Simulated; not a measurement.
# Sb6Cu2Hf4F6I2Sn4, a composed functional: a self-consistent calculation at fixed positions

Program: an electronic-structure code (development build), plane waves with its own PAW datasets. The cell is a stack of two films. It was generated, and needn't be a real material.

## Input

Lengths are in Å, energies in eV and positions fractional. Keys for the starting density, mixing and convergence are left out.

```yaml
crystal:
  lattice:
    - [4.119188, -0.037609, 0.037228]
    - [-0.085205, 9.335141, 0.028199]
    - [0.129474, 0.043289, 14.39128]
  atoms:
    - { symbol: Sb, position: [0.584643, 0.617353, 0.126438] }
    - { symbol: Sb, position: [0.597734, 0.454563, 0.365542] }
    - { symbol: Cu, position: [0.093013, 0.703605, 0.018759] }
    - { symbol: Cu, position: [0.069911, 0.525235, 0.248505] }
    - { symbol: Hf, position: [0.053599, 0.398411, 0.061487] }
    - { symbol: Hf, position: [0.06191, 0.224514, 0.303559] }
    - { symbol: Hf, position: [0.572629, 0.930175, 0.079447] }
    - { symbol: Hf, position: [0.575974, 0.745639, 0.316785] }
    - { symbol: Sb, position: [0.064771, 0.930095, 0.221308] }
    - { symbol: Sb, position: [0.07603, 0.760058, 0.458591] }
    - { symbol: Sb, position: [0.586785, 0.211988, 0.162261] }
    - { symbol: Sb, position: [0.567446, 0.044067, 0.392839] }
    - { symbol: F, position: [0.968143, 0.425642, 0.629292] }
    - { symbol: F, position: [0.434012, 0.929765, 0.708855] }
    - { symbol: F, position: [0.965412, 0.852827, 0.622705] }
    - { symbol: F, position: [0.458343, 0.335888, 0.715457] }
    - { symbol: I, position: [0.448984, 0.132841, 0.92896] }
    - { symbol: I, position: [0.470544, 0.630748, 0.896652] }
    - { symbol: F, position: [0.975135, 0.129401, 0.709457] }
    - { symbol: F, position: [0.459834, 0.648988, 0.6332] }
    - { symbol: Sn, position: [0.960286, 0.320365, 0.782231] }
    - { symbol: Sn, position: [0.455468, 0.816626, 0.561648] }
    - { symbol: Sn, position: [0.967367, 0.943853, 0.784525] }
    - { symbol: Sn, position: [0.493332, 0.456409, 0.556556] }
kpoints:
  mp_grid: { grid: [5, 2, 2], shift: [0.5, 0.0, 0.0] }
magnetization:
  spin_polarized: false
scf:
  occupations: { method: fermi_dirac }
  lower_state_search: "off"
hamiltonian:
  pseudopotentials: { kind: paw }
  xc:
    exchange: { pbe: { weight: 1.0, kappa: 0.672, mu: 0.1344 } }
    correlation: pbe
basis:
  ecutwfc: 420
```

## Result

- Free energy: -157465.4263 eV per cell, -6561.0594 eV per atom (its zero depends on the PAW datasets)
- Energy extrapolated to zero smearing: -157465.2437 eV per cell
- Valence electrons: 364
- k-points at the start of the run: 12
- Spin: not polarised

Electrons near each atom are the smooth valence density's integral over a sphere (radii in Å: Sb 1.40, Cu 1.40, Hf 1.40, F 0.96, I 1.40, Sn 1.40). The spheres may overlap, only waves up to 11 Å⁻¹ are summed, and the values aren't ionic charges.

| Atom | Electrons |
|---|---|
| Sb 1 | 13.22 |
| Sb 2 | 13.25 |
| Cu 3 | 18.59 |
| Cu 4 | 18.50 |
| Hf 5 | 23.72 |
| Hf 6 | 23.91 |
| Hf 7 | 23.86 |
| Hf 8 | 23.99 |
| Sb 9 | 13.24 |
| Sb 10 | 13.54 |
| Sb 11 | 13.28 |
| Sb 12 | 13.13 |
| F 13 | 6.67 |
| F 14 | 6.68 |
| F 15 | 6.71 |
| F 16 | 6.67 |
| I 17 | 15.09 |
| I 18 | 15.11 |
| F 19 | 6.73 |
| F 20 | 6.79 |
| Sn 21 | 12.09 |
| Sn 22 | 12.84 |
| Sn 23 | 12.10 |
| Sn 24 | 12.11 |

Long-wave Fourier components of the smooth valence density, as its integral over the cell times exp(-iG·r), in electrons:

| h k l | d, Å | Re | Im |
|---|---|---|---|
| 0 0 1 | 14.389 | 20.2 | -62.3 |
| 0 1 0 | 9.334 | -10.5 | 25.6 |
| 0 1 1 | 7.853 | 7.27 | 0.70 |
| 0 1 -1 | 7.808 | -6.82 | -20.4 |
| 0 0 2 | 7.195 | -20.3 | -15.2 |
| 0 1 2 | 5.716 | -1.29 | 44.7 |
| 0 1 -2 | 5.681 | -20.8 | 28.1 |
| 0 0 3 | 4.796 | 47.1 | -11.0 |
| 0 2 0 | 4.667 | -11.6 | 19.5 |
| 0 2 1 | 4.447 | -5.23 | -12.5 |
| 0 2 -1 | 4.431 | 23.0 | -26.3 |
| 0 1 3 | 4.277 | -20.5 | -22.6 |
| 0 1 -3 | 4.255 | 4.03 | 22.1 |
| 1 0 0 | 4.118 | -11.9 | -6.32 |

This state isn't known to be the ground state.
